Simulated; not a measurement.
# RbSb, r2SCAN: a self-consistent calculation at fixed positions

Program: an electronic-structure code (development build), plane waves with its own PAW datasets. The cell is a known structure type with other elements put in, at an estimated volume. It was generated, and needn't be a real material.

## Input

Lengths are in Å, energies in eV and positions fractional. Keys for the starting density, mixing and convergence are left out.

```yaml
crystal:
  lattice:
    - [4.188042, 0.0, 0.0]
    - [0.0, 4.188042, 0.0]
    - [0.0, 0.0, 4.188042]
  atoms:
    - { symbol: Rb, position: [0.0, 0.0, 0.0] }
    - { symbol: Sb, position: [0.5, 0.5, 0.5] }
kpoints:
  mp_grid: { grid: [4, 4, 4], shift: [0.5, 0.5, 0.5] }
magnetization:
  spin_polarized: false
scf:
  occupations: { method: methfessel_paxton, width: 0.2964 }
  lower_state_search: "off"
hamiltonian:
  pseudopotentials: { kind: paw }
  xc: r2scan
basis:
  ecutwfc: 500
```

## Result

- Free energy: -9777.0026 eV per cell, -4888.5013 eV per atom (its zero depends on the PAW datasets)
- Energy extrapolated to zero smearing: -9776.9969 eV per cell
- Valence electrons: 24
- k-points at the start of the run: 4
- Spin: not polarised

Electrons near each atom are the smooth valence density's integral over a sphere (radii in Å: Rb 1.40, Sb 1.40). The spheres may overlap, only waves up to 11 Å⁻¹ are summed, and the values aren't ionic charges.

| Atom | Electrons |
|---|---|
| Rb 1 | 7.50 |
| Sb 2 | 12.96 |

Long-wave Fourier components of the smooth valence density, as the integral over the cell of the density times exp(-iG·r), in electrons:

| h k l | d, Å | Re | Im |
|---|---|---|---|
| 0 0 1 | 4.188 | -5.36 | 0.00 |
| 0 1 0 | 4.188 | -5.36 | 0.00 |
| 1 0 0 | 4.188 | -5.36 | 0.00 |
| 0 1 1 | 2.961 | 12.8 | 0.00 |
| 0 1 -1 | 2.961 | 12.8 | 0.00 |
| 1 0 1 | 2.961 | 12.8 | 0.00 |
| 1 0 -1 | 2.961 | 12.8 | 0.00 |
| 1 1 0 | 2.961 | 12.8 | 0.00 |
| 1 -1 0 | 2.961 | 12.8 | 0.00 |
| 1 1 1 | 2.418 | -4.18 | 0.00 |
| 1 1 -1 | 2.418 | -4.18 | 0.00 |
| 1 -1 1 | 2.418 | -4.18 | 0.00 |
| 1 -1 -1 | 2.418 | -4.18 | 0.00 |
| 0 0 2 | 2.094 | 8.30 | 0.00 |

This state isn't known to be the ground state.
